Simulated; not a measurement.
# TmPd3, r2SCAN: a self-consistent calculation at fixed positions

Program: an electronic-structure code (development build), plane waves with its own PAW datasets. The cell matches entry 1522421 of the Crystallography Open Database, at 1.036 times its volume per atom.

## Input

Lengths are in Å, energies in eV and positions fractional. Keys for the starting density, mixing and convergence are left out.

```yaml
crystal:
  lattice:
    - [4.1026883, 0.0, 0.0]
    - [0.0, 4.1026883, 0.0]
    - [0.0, 0.0, 4.1026883]
  atoms:
    - { symbol: Tm, position: [0.0, 0.0, 0.0] }
    - { symbol: Pd, position: [0.0, 0.5, 0.5] }
    - { symbol: Pd, position: [0.5, 0.0, 0.5] }
    - { symbol: Pd, position: [0.5, 0.5, 0.0] }
kpoints:
  mp_grid: { grid: [5, 5, 5], shift: [0.5, 0.5, 0.5] }
magnetization:
  spin_polarized: true
scf:
  occupations: { method: fermi_dirac }
hamiltonian:
  pseudopotentials: { kind: paw }
  xc: r2scan
basis:
  ecutwfc: 500
```

## Result

- Free energy: -33883.4510 eV per cell, -8470.8628 eV per atom (its zero depends on the PAW datasets)
- Energy extrapolated to zero smearing: -33883.4019 eV per cell
- Valence electrons: 77
- k-points at the start of the run: 63 (the crystal's symmetry wasn't imposed)
- Spin: collinear
- Total spin moment of the cell: about 1.9 μB

Electrons near each atom are the smooth valence density's integral over a sphere (radii in Å: Tm 1.40, Pd 1.40). The spheres may overlap, only waves up to 11 Å⁻¹ are summed, and the values aren't ionic charges. The spin moments are the program's own, from other spheres that don't overlap.

| Atom | Electrons | Spin moment, μB |
|---|---|---|
| Tm 1 | 20.88 | 1.78 |
| Pd 2 | 17.35 | 0.01 |
| Pd 3 | 17.35 | 0.01 |
| Pd 4 | 17.35 | 0.02 |

Long-wave Fourier components of the smooth valence density, as its integral over the cell times exp(-iG·r), in electrons:

| h k l | d, Å | Re | Im |
|---|---|---|---|
| 0 0 1 | 4.103 | 4.01 | 0.00 |
| 0 1 0 | 4.103 | 4.01 | 0.00 |
| 1 0 0 | 4.103 | 4.01 | 0.00 |
| 0 1 1 | 2.901 | 3.95 | 0.00 |
| 0 1 -1 | 2.901 | 3.95 | 0.00 |
| 1 0 1 | 2.901 | 3.95 | 0.00 |
| 1 0 -1 | 2.901 | 3.95 | 0.00 |
| 1 1 0 | 2.901 | 3.95 | 0.00 |
| 1 -1 0 | 2.901 | 3.95 | 0.00 |
| 1 1 1 | 2.369 | 41.2 | 0.00 |
| 1 1 -1 | 2.369 | 41.2 | 0.00 |
| 1 -1 1 | 2.369 | 41.2 | 0.00 |
| 1 -1 -1 | 2.369 | 41.2 | 0.00 |
| 0 0 2 | 2.051 | 34.9 | 0.00 |

This state isn't known to be the ground state. An open f shell has many self-consistent states, and a run often ends in a higher one.
